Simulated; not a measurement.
# Be2Au, PBE0 with spin-orbit coupling: a self-consistent calculation at fixed positions

Program: an electronic-structure code (development build), plane waves with its own PAW datasets. The cell is a known structure type with other elements put in, then strained and with its atoms displaced. It was generated, and needn't be a real material.

## Input

Lengths are in Å, energies in eV and positions fractional. Keys for the starting density, mixing and convergence are left out.

```yaml
crystal:
  lattice:
    - [0.001069, 2.733896, 2.754732]
    - [2.744345, -0.00663, 2.76243]
    - [2.721596, 2.718846, 0.016119]
  atoms:
    - { symbol: Be, position: [0.26027, 0.241357, 0.250675] }
    - { symbol: Be, position: [0.752196, 0.760697, 0.727138] }
    - { symbol: Au, position: [0.013813, 0.995845, 0.972281] }
kpoints:
  mp_grid: { grid: [3, 3, 4], shift: [0, 0, 0] }
magnetization:
  noncollinear: true
  spin_orbit: true
scf:
  occupations: { method: gaussian, width: 0.1422 }
hamiltonian:
  pseudopotentials: { kind: paw_fr }
  xc: pbe0
basis:
  ecutwfc: 420
```

## Result

The hybrid ran on the mesh above. Its free energy and density were then corrected to a 6×6×6 mesh, by adding the change that a PBE run showed between the two meshes.

- Free energy: -13348.1364 eV per cell, -4449.3788 eV per atom (its zero depends on the PAW datasets)
- Valence electrons: 23
- k-points at the start of the run: 19
- Spin: spinor wavefunctions, with every site's spin moment under 0.01 μB

Electrons near each atom are the smooth valence density's integral over a sphere (radii in Å: Be 1.31, Au 1.40). The spheres may overlap, only waves up to 11 Å⁻¹ are summed, and the values aren't ionic charges.

| Atom | Electrons |
|---|---|
| Be 1 | 2.01 |
| Be 2 | 1.99 |
| Au 3 | 18.20 |

Long-wave Fourier components of the smooth valence density, as its integral over the cell times exp(-iG·r), in electrons:

| h k l | d, Å | Re | Im |
|---|---|---|---|
| 0 1 0 | 3.175 | 12.3 | 0.33 |
| 1 1 1 | 3.165 | 12.1 | 1.40 |
| 1 0 0 | 3.163 | 12.1 | -1.06 |
| 0 0 1 | 3.140 | 11.8 | 2.11 |
| 1 1 0 | 2.750 | 9.96 | -0.62 |
| 0 1 1 | 2.732 | 9.71 | 2.09 |
| 1 0 1 | 2.730 | 9.89 | 0.92 |
| 1 2 1 | 1.947 | 6.62 | 0.92 |
| 2 1 1 | 1.940 | 6.60 | 0.17 |
| 1 -1 0 | 1.939 | 6.56 | -0.74 |
| 0 1 -1 | 1.934 | 6.49 | -0.97 |
| 1 0 -1 | 1.930 | 6.30 | -1.68 |
| 1 1 2 | 1.923 | 6.22 | 1.83 |
| 2 2 1 | 1.661 | 4.77 | 0.23 |

This state isn't known to be the ground state.
